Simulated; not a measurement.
# Si4Hf4Ni4, a composed functional +U: a self-consistent calculation at fixed positions

Program: an electronic-structure code (development build), plane waves with its own PAW datasets. The cell is a known structure type with other elements put in, at an estimated volume. It was generated, and needn't be a real material.

## Input

Lengths are in Å, energies in eV and positions fractional. Keys for the starting density, mixing and convergence are left out.

```yaml
crystal:
  lattice:
    - [6.299727, 0.0, 0.0]
    - [0.0, 3.735202, 0.0]
    - [0.0, 0.0, 7.220301]
  atoms:
    - { symbol: Si, position: [0.7573, 0.25, 0.6223] }
    - { symbol: Si, position: [0.7427, 0.75, 0.1223] }
    - { symbol: Si, position: [0.2573, 0.25, 0.8777] }
    - { symbol: Si, position: [0.2427, 0.75, 0.3777] }
    - { symbol: Hf, position: [0.0257, 0.25, 0.1779] }
    - { symbol: Hf, position: [0.4743, 0.75, 0.6779] }
    - { symbol: Hf, position: [0.5257, 0.25, 0.3221] }
    - { symbol: Hf, position: [0.9743, 0.75, 0.8221] }
    - { symbol: Ni, position: [0.1448, 0.25, 0.5631] }
    - { symbol: Ni, position: [0.3552, 0.75, 0.0631] }
    - { symbol: Ni, position: [0.6448, 0.25, 0.9369] }
    - { symbol: Ni, position: [0.8552, 0.75, 0.4369] }
kpoints:
  mp_grid: { grid: [3, 5, 3], shift: [0.0, 0.5, 0.5] }
magnetization:
  spin_polarized: false
scf:
  occupations: { method: gaussian, width: 0.2341 }
  lower_state_search: "off"
hamiltonian:
  pseudopotentials: { kind: paw }
  xc: { exchange: r2scan, correlation: pbe }
  hubbard:
    projectors: all-electron-ortho-atomic
    sites: [{ species: Ni, l: d, u_eff: 4.29 }]
basis:
  ecutwfc: 500
```

## Result

- Free energy: -88860.7304 eV per cell, -7405.0609 eV per atom (its zero depends on the PAW datasets)
- Energy extrapolated to zero smearing: -88860.7163 eV per cell
- Valence electrons: 192
- k-points at the start of the run: 12
- Spin: not polarised

Electrons near each atom are the smooth valence density's integral over a sphere (radii in Å: Si 1.40, Hf 1.40, Ni 1.38). The spheres may overlap, only waves up to 11 Å⁻¹ are summed, and the values aren't ionic charges.

| Atom | Electrons |
|---|---|
| Si 1 | 3.97 |
| Si 2 | 3.97 |
| Si 3 | 3.97 |
| Si 4 | 3.97 |
| Hf 5 | 24.10 |
| Hf 6 | 24.10 |
| Hf 7 | 24.10 |
| Hf 8 | 24.10 |
| Ni 9 | 18.09 |
| Ni 10 | 18.09 |
| Ni 11 | 18.09 |
| Ni 12 | 18.09 |

Eigenvalues of the Hubbard occupation matrices (for one spin):

- Ni 9 3d: 0.87 0.89 0.90 0.90 0.93
- Ni 10 3d: 0.87 0.89 0.90 0.90 0.93
- Ni 11 3d: 0.87 0.89 0.90 0.90 0.93
- Ni 12 3d: 0.87 0.89 0.90 0.90 0.93

Long-wave Fourier components of the smooth valence density, as its integral over the cell times exp(-iG·r), in electrons:

| h k l | d, Å | Re | Im |
|---|---|---|---|
| 1 0 1 | 4.747 | 1.02 | 0.00 |
| 1 0 -1 | 4.747 | 1.02 | 0.00 |
| 0 0 2 | 3.610 | -5.89 | 0.00 |
| 0 1 1 | 3.318 | -40.3 | 0.00 |
| 0 1 -1 | 3.318 | 40.3 | 0.00 |
| 2 0 0 | 3.150 | 49.1 | 0.00 |
| 1 0 2 | 3.132 | -35.4 | 0.00 |
| 1 0 -2 | 3.132 | 35.4 | 0.00 |
| 1 1 1 | 2.935 | 31.7 | 0.00 |
| 1 1 -1 | 2.935 | 31.7 | 0.00 |
| 1 -1 1 | 2.935 | -31.7 | 0.00 |
| 1 -1 -1 | 2.935 | -31.7 | 0.00 |
| 2 0 1 | 2.887 | 0.66 | 0.00 |
| 2 0 -1 | 2.887 | -0.66 | 0.00 |

This state isn't known to be the ground state.
